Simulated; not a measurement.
# Cu4Dy3Ga4, r2SCAN: a self-consistent calculation at fixed positions

Program: an electronic-structure code (development build), plane waves with its own PAW datasets. The cell is a slab in vacuum. It was generated, and needn't be a real material.

## Input

Lengths are in Å, energies in eV and positions fractional. Keys for the starting density, mixing and convergence are left out.

```yaml
crystal:
  lattice:
    - [8.103332, 0.0, 0.0]
    - [-2.729035, -6.206264, 0.0]
    - [0.0, 0.0, 13.226845]
  atoms:
    - { symbol: Cu, position: [0.659043, 0.117253, 0.008787] }
    - { symbol: Cu, position: [0.289183, 0.850394, 0.123501] }
    - { symbol: Cu, position: [0.655741, 0.518404, 0.004247] }
    - { symbol: Cu, position: [0.265479, 0.437937, 0.113693] }
    - { symbol: Dy, position: [0.131113, 0.040783, 0.257802] }
    - { symbol: Dy, position: [0.679644, 0.815756, 0.17268] }
    - { symbol: Ga, position: [0.956311, 0.819354, 0.066739] }
    - { symbol: Ga, position: [0.978289, 0.152373, 0.070983] }
    - { symbol: Ga, position: [0.411772, 0.701251, 0.000892] }
    - { symbol: Ga, position: [0.479589, 0.2062, 0.160284] }
    - { symbol: Dy, position: [0.917339, 0.433624, 0.213211] }
kpoints:
  mp_grid: { grid: [3, 3, 1], shift: [0.5, 0.5, 0.0] }
magnetization:
  spin_polarized: false
scf:
  occupations: { method: gaussian, width: 0.1438 }
  lower_state_search: standard
hamiltonian:
  pseudopotentials: { kind: paw }
  xc: r2scan
basis:
  ecutwfc: 500
```

## Result

- Free energy: -73520.4184 eV per cell, -6683.6744 eV per atom (its zero depends on the PAW datasets)
- Energy extrapolated to zero smearing: -73520.1732 eV per cell
- Valence electrons: 188
- k-points at the start of the run: 5
- Spin: not polarised

Electrons near each atom are the smooth valence density's integral over a sphere (radii in Å: Cu 1.40, Dy 1.40, Ga 1.40). The spheres may overlap, only waves up to 11 Å⁻¹ are summed, and the values aren't ionic charges.

| Atom | Electrons |
|---|---|
| Cu 1 | 18.23 |
| Cu 2 | 18.56 |
| Cu 3 | 18.20 |
| Cu 4 | 18.51 |
| Dy 5 | 17.86 |
| Dy 6 | 17.87 |
| Ga 7 | 12.24 |
| Ga 8 | 12.28 |
| Ga 9 | 11.99 |
| Ga 10 | 11.93 |
| Dy 11 | 17.76 |

Long-wave Fourier components of the smooth valence density, as its integral over the cell times exp(-iG·r), in electrons:

| h k l | d, Å | Re | Im |
|---|---|---|---|
| 0 0 1 | 13.227 | 120 | -104 |
| 1 0 0 | 7.418 | -4.37 | 3.81 |
| 0 0 2 | 6.613 | 17.1 | -88.8 |
| 1 0 1 | 6.470 | -31.8 | -3.58 |
| 1 0 -1 | 6.470 | -7.61 | 26.2 |
| 0 1 0 | 6.206 | 8.95 | 3.16 |
| 1 -1 0 | 6.126 | 3.60 | 3.47 |
| 0 1 1 | 5.619 | -3.17 | -4.42 |
| 0 1 -1 | 5.619 | -0.32 | 19.0 |
| 1 -1 1 | 5.559 | -5.01 | 5.53 |
| 1 -1 -1 | 5.559 | 0.54 | 15.5 |
| 1 0 2 | 4.936 | -41.4 | 21.1 |
| 1 0 -2 | 4.936 | -17.3 | 18.7 |
| 0 1 2 | 4.526 | -3.22 | 4.24 |

This state isn't known to be the ground state.
